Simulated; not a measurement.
# Hf, HSE06: a self-consistent calculation at fixed positions

Program: an electronic-structure code (development build), plane waves with its own PAW datasets. The system is an isolated atom, molecule or cluster in a periodic box.

## Input

Lengths are in Å, energies in eV and positions fractional. Keys for the starting density, mixing and convergence are left out.

```yaml
crystal:
  lattice:
    - [10.956294, 0.0, 0.0]
    - [0.0, 10.735673, 0.0]
    - [0.0, 0.0, 10.893164]
  atoms:
    - { symbol: Hf, position: [0.5, 0.5, 0.5], spin: 2.0 }
kpoints:
  mp_grid: { grid: [1, 1, 1], shift: [0, 0, 0] }
magnetization:
  spin_polarized: true
scf:
  occupations: { method: fermi_dirac }
hamiltonian:
  pseudopotentials: { kind: paw }
  xc: hse06
basis:
  ecutwfc: 420
```

## Result

- Free energy: -15715.4790 eV per cell, -15715.4790 eV per atom (its zero depends on the PAW datasets)
- Energy extrapolated to zero smearing: -15715.4790 eV per cell
- Valence electrons: 26
- k-points at the start of the run: 1
- Spin: collinear
- Total spin moment of the cell: about 2.0 μB

Electrons near each atom are the smooth valence density's integral over a sphere (radii in Å: Hf 1.40). The spheres may overlap, only waves up to 11 Å⁻¹ are summed, and the values aren't ionic charges. The spin moments are the program's own, from other spheres that don't overlap.

| Atom | Electrons | Spin moment, μB |
|---|---|---|
| Hf 1 | 23.70 | 2.00 |

Long-wave Fourier components of the smooth valence density, as its integral over the cell times exp(-iG·r), in electrons:

| h k l | d, Å | Re | Im |
|---|---|---|---|
| 1 0 0 | 10.956 | -25.0 | 0.00 |
| 0 0 1 | 10.893 | -25.0 | 0.00 |
| 0 1 0 | 10.736 | -24.9 | 0.00 |
| 1 0 1 | 7.725 | 24.0 | 0.00 |
| 1 0 -1 | 7.725 | 24.0 | 0.00 |
| 1 1 0 | 7.668 | 24.0 | 0.00 |
| 1 -1 0 | 7.668 | 24.0 | 0.00 |
| 0 1 1 | 7.646 | 24.0 | 0.00 |
| 0 1 -1 | 7.646 | 24.0 | 0.00 |
| 1 1 1 | 6.270 | -23.1 | 0.00 |
| 1 1 -1 | 6.270 | -23.1 | 0.00 |
| 1 -1 1 | 6.270 | -23.1 | 0.00 |
| 1 -1 -1 | 6.270 | -23.1 | 0.00 |
| 2 0 0 | 5.478 | 22.5 | 0.00 |

This state isn't known to be the ground state.
